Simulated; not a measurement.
# Sn2Se4Hg, r2SCAN: a self-consistent calculation at fixed positions

Program: an electronic-structure code (development build), plane waves with its own PAW datasets. The cell is a known structure type with other elements put in, then strained and with its atoms displaced. It was generated, and needn't be a real material.

## Input

Lengths are in Å, energies in eV and positions fractional. Keys for the starting density, mixing and convergence are left out.

```yaml
crystal:
  lattice:
    - [0.01802, 5.989491, -0.011412]
    - [6.013921, 0.01802, -0.022096]
    - [3.03681, 3.014518, -5.61187]
  atoms:
    - { symbol: Sn, position: [0.76629, 0.255016, 0.49798] }
    - { symbol: Se, position: [0.411263, 0.331435, 0.744719] }
    - { symbol: Se, position: [0.651823, 0.143404, 0.28298] }
    - { symbol: Se, position: [0.888377, 0.917428, 0.735534] }
    - { symbol: Se, position: [0.140676, 0.622114, 0.238866] }
    - { symbol: Sn, position: [0.513945, 0.528355, 0.996298] }
    - { symbol: Hg, position: [0.006673, 0.028263, 0.990519] }
kpoints:
  mp_grid: { grid: [4, 4, 3], shift: [0.5, 0.0, 0.5] }
magnetization:
  spin_polarized: false
scf:
  occupations: { method: cold, width: 0.0983 }
  lower_state_search: "off"
hamiltonian:
  pseudopotentials: { kind: paw }
  xc: r2scan
basis:
  ecutwfc: 500
```

## Result

- Free energy: -47816.4266 eV per cell, -6830.9181 eV per atom (its zero depends on the PAW datasets)
- Energy extrapolated to zero smearing: -47816.4266 eV per cell
- Valence electrons: 112
- k-points at the start of the run: 24
- Spin: not polarised

Electrons near each atom are the smooth valence density's integral over a sphere (radii in Å: Sn 1.40, Se 1.40, Hg 1.40). The spheres may overlap, only waves up to 11 Å⁻¹ are summed, and the values aren't ionic charges.

| Atom | Electrons |
|---|---|
| Sn 1 | 12.78 |
| Se 2 | 15.36 |
| Se 3 | 15.34 |
| Se 4 | 15.31 |
| Se 5 | 15.24 |
| Sn 6 | 12.34 |
| Hg 7 | 18.76 |

Long-wave Fourier components of the smooth valence density, as its integral over the cell times exp(-iG·r), in electrons:

| h k l | d, Å | Re | Im |
|---|---|---|---|
| 0 0 1 | 5.595 | 13.4 | 1.47 |
| 0 1 1 | 5.314 | 6.68 | 20.4 |
| 1 0 1 | 5.289 | 5.09 | -16.0 |
| 0 1 0 | 5.281 | 9.02 | -18.7 |
| 1 0 0 | 5.272 | 6.30 | 13.6 |
| 1 1 1 | 4.256 | 14.0 | -7.67 |
| 1 -1 0 | 4.231 | 13.6 | 2.02 |
| 1 1 2 | 3.401 | 23.7 | -48.3 |
| 1 -1 -1 | 3.379 | 26.0 | -44.1 |
| 1 1 0 | 3.375 | 38.5 | 39.2 |
| 1 -1 1 | 3.371 | 36.7 | 47.9 |
| 0 1 2 | 3.180 | 7.08 | -0.76 |
| 1 0 2 | 3.172 | 1.00 | 4.06 |
| 1 0 -1 | 3.161 | 5.96 | -9.75 |

This state isn't known to be the ground state.
